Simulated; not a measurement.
# Ca4OSb2, HSE06: a self-consistent calculation at fixed positions

Program: an electronic-structure code (development build), plane waves with its own PAW datasets. The cell is strained, with displaced atoms. It was generated, and needn't be a real material.

## Input

Lengths are in Å, energies in eV and positions fractional. Keys for the starting density, mixing and convergence are left out.

```yaml
crystal:
  lattice:
    - [-0.102271, 4.755297, 0.069808]
    - [4.728222, -0.102271, -0.003574]
    - [2.319219, 2.204554, -8.255879]
  atoms:
    - { symbol: Ca, position: [0.525891, 0.00135, 0.997971] }
    - { symbol: Ca, position: [0.993039, 0.441374, 0.001798] }
    - { symbol: Ca, position: [0.353099, 0.353083, 0.318756] }
    - { symbol: Ca, position: [0.667467, 0.675505, 0.668085] }
    - { symbol: O, position: [0.50614, 0.497908, 0.966358] }
    - { symbol: Sb, position: [0.15675, 0.172412, 0.719874] }
    - { symbol: Sb, position: [0.877849, 0.878689, 0.264732] }
kpoints:
  mp_grid: { grid: [2, 2, 1], shift: [0, 0, 0] }
magnetization:
  spin_polarized: false
scf:
  occupations: { method: fermi_dirac, width: 0.0163 }
hamiltonian:
  pseudopotentials: { kind: paw }
  xc: hse06
basis:
  ecutwfc: 420
```

## Result

The hybrid ran on the mesh above. Its free energy and density were then corrected to a 4×4×2 mesh, by adding the change that a PBE run showed between the two meshes.

- Free energy: -20824.2058 eV per cell, -2974.8865 eV per atom (its zero depends on the PAW datasets)
- Valence electrons: 76
- k-points at the start of the run: 4
- Spin: not polarised

Electrons near each atom are the smooth valence density's integral over a sphere (radii in Å: Ca 1.40, O 0.95, Sb 1.40). The spheres may overlap, only waves up to 11 Å⁻¹ are summed, and the values aren't ionic charges.

| Atom | Electrons |
|---|---|
| Ca 1 | 8.52 |
| Ca 2 | 8.55 |
| Ca 3 | 8.30 |
| Ca 4 | 8.33 |
| O 5 | 5.66 |
| Sb 6 | 13.24 |
| Sb 7 | 13.26 |

Long-wave Fourier components of the smooth valence density, as its integral over the cell times exp(-iG·r), in electrons:

| h k l | d, Å | Re | Im |
|---|---|---|---|
| 0 0 1 | 8.286 | 11.6 | 0.81 |
| 1 0 0 | 4.603 | 1.68 | 0.62 |
| 0 1 1 | 4.545 | 4.18 | -5.30 |
| 0 1 0 | 4.543 | 1.39 | -4.39 |
| 1 0 1 | 4.531 | 3.33 | -0.40 |
| 0 0 2 | 4.143 | -10.7 | -0.57 |
| 1 0 -1 | 3.655 | -9.68 | 4.20 |
| 0 1 2 | 3.592 | -7.97 | -3.29 |
| 0 1 -1 | 3.590 | -9.52 | 0.57 |
| 1 0 2 | 3.551 | -8.88 | -0.50 |
| 1 -1 0 | 3.425 | 25.0 | 4.02 |
| 1 1 1 | 3.280 | 23.7 | -6.02 |
| 1 -1 -1 | 3.189 | -13.6 | 1.63 |
| 1 -1 1 | 3.141 | -15.5 | 2.79 |

This state isn't known to be the ground state.
